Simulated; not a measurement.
# TiS2Li, r2SCAN +U: a self-consistent calculation at fixed positions

Program: an electronic-structure code (development build), plane waves with its own PAW datasets. The cell matches entry 1529788 of the Crystallography Open Database, at 1.037 times its volume per atom.

## Input

Lengths are in Å, energies in eV and positions fractional. Keys for the starting density, mixing and convergence are left out.

```yaml
crystal:
  lattice:
    - [3.50119047, 0.0, 0.0]
    - [-1.75059523, 3.03211799, 0.0]
    - [0.0, 0.0, 6.26337569]
  atoms:
    - { symbol: Ti, position: [0.0, 0.0, 0.0] }
    - { symbol: S, position: [0.33333, 0.66667, 0.238] }
    - { symbol: S, position: [0.66667, 0.33333, 0.762] }
    - { symbol: Li, position: [0.0, 0.0, 0.5] }
kpoints:
  mp_grid: { grid: [6, 6, 3], shift: [0.0, 0.0, 0.5] }
magnetization:
  spin_polarized: false
scf:
  occupations: { method: cold, width: 0.0445 }
  lower_state_search: "off"
hamiltonian:
  pseudopotentials: { kind: paw }
  xc: r2scan
  hubbard:
    projectors: all-electron-ortho-atomic
    sites: [{ species: Ti, l: d, u_eff: 5.74 }]
basis:
  ecutwfc: 500
```

## Result

- Free energy: -4522.0899 eV per cell, -1130.5225 eV per atom (its zero depends on the PAW datasets)
- Energy extrapolated to zero smearing: -4522.0898 eV per cell
- Valence electrons: 27
- k-points at the start of the run: 17
- Spin: not polarised

Electrons near each atom are the smooth valence density's integral over a sphere (radii in Å: Ti 1.40, S 1.32, Li 1.40). The spheres may overlap, only waves up to 11 Å⁻¹ are summed, and the values aren't ionic charges.

| Atom | Electrons |
|---|---|
| Ti 1 | 10.75 |
| S 2 | 5.50 |
| S 3 | 5.50 |
| Li 4 | 2.73 |

Eigenvalues of the Hubbard occupation matrices (for one spin):

- Ti 1 3d: 0.20 0.20 0.26 0.29 0.29

Long-wave Fourier components of the smooth valence density, as its integral over the cell times exp(-iG·r), in electrons:

| h k l | d, Å | Re | Im |
|---|---|---|---|
| 0 0 1 | 6.263 | 8.53 | 0.00 |
| 0 0 2 | 3.132 | 3.48 | 0.00 |
| 0 1 0 | 3.032 | 6.35 | 0.00 |
| 1 0 0 | 3.032 | 6.35 | 0.00 |
| 1 -1 0 | 3.032 | 6.35 | 0.00 |
| 0 1 1 | 2.729 | 8.55 | 0.00 |
| 0 1 -1 | 2.729 | 0.84 | 0.00 |
| 1 0 1 | 2.729 | 0.84 | 0.00 |
| 1 0 -1 | 2.729 | 8.55 | 0.00 |
| 1 -1 1 | 2.729 | 8.55 | 0.00 |
| 1 -1 -1 | 2.729 | 0.84 | 0.00 |
| 0 1 2 | 2.178 | 8.30 | 0.00 |
| 0 1 -2 | 2.178 | 7.57 | 0.00 |
| 1 0 2 | 2.178 | 7.57 | 0.00 |

A later search on this cell and these settings reached a state 107 meV per atom lower, so the state above isn't the ground state.
